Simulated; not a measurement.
# Se2Na2Mo2, PBE: a self-consistent calculation at fixed positions

Program: an electronic-structure code (development build), plane waves with its own PAW datasets. The cell is a known structure type with other elements put in, at an estimated volume. It was generated, and needn't be a real material.

## Input

Lengths are in Å, energies in eV and positions fractional. Keys for the starting density, mixing and convergence are left out.

```yaml
crystal:
  lattice:
    - [3.669748, 0.0, 0.0]
    - [0.0, 3.669748, 0.0]
    - [0.0, 0.0, 8.154995]
  atoms:
    - { symbol: Se, position: [0.0, 0.5, 0.618] }
    - { symbol: Se, position: [0.5, 0.0, 0.382] }
    - { symbol: Na, position: [0.0, 0.0, 0.0] }
    - { symbol: Na, position: [0.5, 0.5, 0.0] }
    - { symbol: Mo, position: [0.0, 0.5, 0.267] }
    - { symbol: Mo, position: [0.5, 0.0, 0.733] }
kpoints:
  mp_grid: { grid: [5, 5, 3], shift: [0.5, 0.5, 0.0] }
magnetization:
  spin_polarized: false
scf:
  occupations: { method: gaussian, width: 0.0308 }
  lower_state_search: "off"
hamiltonian:
  pseudopotentials: { kind: paw }
  xc: pbe
basis:
  ecutwfc: 420
```

## Result

- Free energy: -23818.2473 eV per cell, -3969.7079 eV per atom (its zero depends on the PAW datasets)
- Energy extrapolated to zero smearing: -23818.2435 eV per cell
- Valence electrons: 78
- k-points at the start of the run: 12
- Spin: not polarised

Electrons near each atom are the smooth valence density's integral over a sphere (radii in Å: Se 1.40, Na 1.40, Mo 1.40). The spheres may overlap, only waves up to 11 Å⁻¹ are summed, and the values aren't ionic charges.

| Atom | Electrons |
|---|---|
| Se 1 | 15.01 |
| Se 2 | 15.01 |
| Na 3 | 8.67 |
| Na 4 | 8.67 |
| Mo 5 | 12.43 |
| Mo 6 | 12.43 |

Long-wave Fourier components of the smooth valence density, as its integral over the cell times exp(-iG·r), in electrons:

| h k l | d, Å | Re | Im |
|---|---|---|---|
| 0 0 1 | 8.155 | -7.91 | 0.00 |
| 0 0 2 | 4.077 | -2.32 | 0.00 |
| 0 1 1 | 3.346 | 0.00 | 1.41 |
| 0 1 -1 | 3.346 | 0.00 | -1.41 |
| 1 0 1 | 3.346 | 0.00 | -1.41 |
| 1 0 -1 | 3.346 | 0.00 | 1.41 |
| 0 1 2 | 2.728 | 0.00 | 17.3 |
| 0 1 -2 | 2.728 | 0.00 | -17.3 |
| 1 0 2 | 2.728 | 0.00 | -17.3 |
| 1 0 -2 | 2.728 | 0.00 | 17.3 |
| 0 0 3 | 2.718 | 29.2 | 0.00 |
| 1 1 0 | 2.595 | -20.2 | 0.00 |
| 1 -1 0 | 2.595 | -20.2 | 0.00 |
| 1 1 1 | 2.473 | 27.4 | 0.00 |

This state isn't known to be the ground state.
